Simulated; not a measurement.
# La3Tl, a composed functional with spin-orbit coupling: a self-consistent calculation at fixed positions

Program: an electronic-structure code (development build), plane waves with its own PAW datasets. The cell is strained, with displaced atoms. It was generated, and needn't be a real material.

## Input

Lengths are in Å, energies in eV and positions fractional. Keys for the starting density, mixing and convergence are left out.

```yaml
crystal:
  lattice:
    - [5.145679, 0.085501, 0.00921]
    - [0.085501, 5.044044, 0.011291]
    - [0.00921, 0.011291, 5.166788]
  atoms:
    - { symbol: La, position: [0.983812, 0.508332, 0.521176] }
    - { symbol: La, position: [0.525122, 0.988898, 0.445879] }
    - { symbol: La, position: [0.502052, 0.488794, 0.926865] }
    - { symbol: Tl, position: [0.019455, 0.955175, 0.980082] }
kpoints:
  mp_grid: { grid: [2, 2, 2], shift: [0, 0, 0] }
magnetization:
  noncollinear: true
  spin_orbit: true
scf:
  occupations: { method: fermi_dirac }
hamiltonian:
  pseudopotentials: { kind: paw_fr }
  xc:
    exchange: hjs_pbesol
    correlation: pbesol
    exx: { coeff: 0.228, omega: 0.196 }
basis:
  ecutwfc: 420
```

## Result

The hybrid ran on the mesh above. Its free energy and density were then corrected to a 4×4×4 mesh, by adding the change that a PBEsol run showed between the two meshes.

- Free energy: -29903.2987 eV per cell, -7475.8247 eV per atom (its zero depends on the PAW datasets)
- Valence electrons: 46
- k-points at the start of the run: 8
- Spin: spinor wavefunctions, with every site's spin moment under 0.01 μB

Electrons near each atom are the smooth valence density's integral over a sphere (radii in Å: La 1.40, Tl 1.40). The spheres may overlap, only waves up to 11 Å⁻¹ are summed, and the values aren't ionic charges.

| Atom | Electrons |
|---|---|
| La 1 | 8.26 |
| La 2 | 8.23 |
| La 3 | 8.25 |
| Tl 4 | 11.38 |

Long-wave Fourier components of the smooth valence density, as its integral over the cell times exp(-iG·r), in electrons:

| h k l | d, Å | Re | Im |
|---|---|---|---|
| 0 0 1 | 5.167 | 2.50 | 3.13 |
| 1 0 0 | 5.144 | 2.85 | 0.77 |
| 0 1 0 | 5.042 | 2.50 | 3.26 |
| 1 1 0 | 3.663 | 3.07 | 1.82 |
| 1 0 1 | 3.651 | 3.60 | -1.14 |
| 1 0 -1 | 3.639 | 3.00 | -3.38 |
| 0 1 1 | 3.616 | 3.53 | -2.35 |
| 0 1 -1 | 3.601 | 3.66 | 5.04 |
| 1 -1 0 | 3.542 | 2.70 | -3.27 |
| 1 1 1 | 2.996 | 17.7 | 4.52 |
| 1 1 -1 | 2.980 | 17.7 | -2.17 |
| 1 -1 -1 | 2.922 | 15.6 | -6.25 |
| 1 -1 1 | 2.920 | 17.3 | 0.05 |
| 0 0 2 | 2.583 | 12.4 | 4.74 |

This state isn't known to be the ground state.
